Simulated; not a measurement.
# Bi4Se4Te2S, r2SCAN: a self-consistent calculation at fixed positions

Program: an electronic-structure code (development build), plane waves with its own PAW datasets. The cell is a crystal's, with a point defect. It was generated, and needn't be a real material.

## Input

Lengths are in Å, energies in eV and positions fractional. Keys for the starting density, mixing and convergence are left out.

```yaml
crystal:
  lattice:
    - [6.234156, 3.63823, -0.137771]
    - [-2.21128, 3.868988, -0.152588]
    - [-2.127465, 0.928959, 10.085638]
  atoms:
    - { symbol: Bi, position: [0.198323, 0.417105, 0.1715] }
    - { symbol: Bi, position: [0.69285, 0.926646, 0.191624] }
    - { symbol: Bi, position: [0.288387, 0.091723, 0.801018] }
    - { symbol: Bi, position: [0.788357, 0.594696, 0.806352] }
    - { symbol: Se, position: [0.091564, 0.678273, 0.629898] }
    - { symbol: Se, position: [0.598044, 0.184793, 0.625061] }
    - { symbol: Se, position: [0.40419, 0.793003, 0.346867] }
    - { symbol: Se, position: [0.908275, 0.32148, 0.351099] }
    - { symbol: Te, position: [0.004422, 0.027318, 0.01558] }
    - { symbol: Te, position: [0.524681, 0.475299, 0.99884] }
    - { symbol: S, position: [0.217669, 0.191855, 0.496437] }
kpoints:
  mp_grid: { grid: [3, 4, 2], shift: [0.5, 0.5, 0.5] }
magnetization:
  spin_polarized: false
scf:
  occupations: { method: fermi_dirac }
  lower_state_search: "off"
hamiltonian:
  pseudopotentials: { kind: paw }
  xc: r2scan
total_charge: 2
basis:
  ecutwfc: 500
```

## Result

- Free energy: -86469.0632 eV per cell, -7860.8239 eV per atom (its zero depends on the PAW datasets)
- Energy extrapolated to zero smearing: -86468.9764 eV per cell
- Valence electrons: 160
- k-points at the start of the run: 12
- Spin: not polarised

Electrons near each atom are the smooth valence density's integral over a sphere (radii in Å: Bi 1.40, Se 1.40, Te 1.40, S 1.32). The spheres may overlap, only waves up to 11 Å⁻¹ are summed, and the values aren't ionic charges.

| Atom | Electrons |
|---|---|
| Bi 1 | 12.60 |
| Bi 2 | 12.59 |
| Bi 3 | 12.52 |
| Bi 4 | 12.54 |
| Se 5 | 14.70 |
| Se 6 | 14.67 |
| Se 7 | 14.75 |
| Se 8 | 14.78 |
| Te 9 | 14.11 |
| Te 10 | 14.09 |
| S 11 | 4.90 |

Long-wave Fourier components of the smooth valence density, as its integral over the cell times exp(-iG·r), in electrons:

| h k l | d, Å | Re | Im |
|---|---|---|---|
| 0 0 1 | 10.116 | 6.03 | -3.40 |
| 1 0 0 | 7.133 | 1.27 | -3.15 |
| 1 0 -1 | 6.304 | -0.64 | 5.39 |
| 1 0 1 | 5.448 | -0.85 | 4.22 |
| 0 0 2 | 5.058 | -12.4 | -6.49 |
| 1 0 -2 | 4.463 | 3.15 | -0.15 |
| 0 1 0 | 4.409 | -0.85 | -7.36 |
| 0 1 1 | 4.283 | -0.81 | -1.33 |
| 1 0 2 | 3.855 | -0.07 | -4.74 |
| 0 1 -1 | 3.837 | -1.09 | -0.23 |
| 1 1 0 | 3.806 | 0.45 | -3.70 |
| 1 -1 -1 | 3.728 | -7.24 | -2.37 |
| 1 -1 0 | 3.697 | -6.75 | 0.15 |
| 1 1 1 | 3.619 | -5.17 | -5.20 |

This state isn't known to be the ground state.
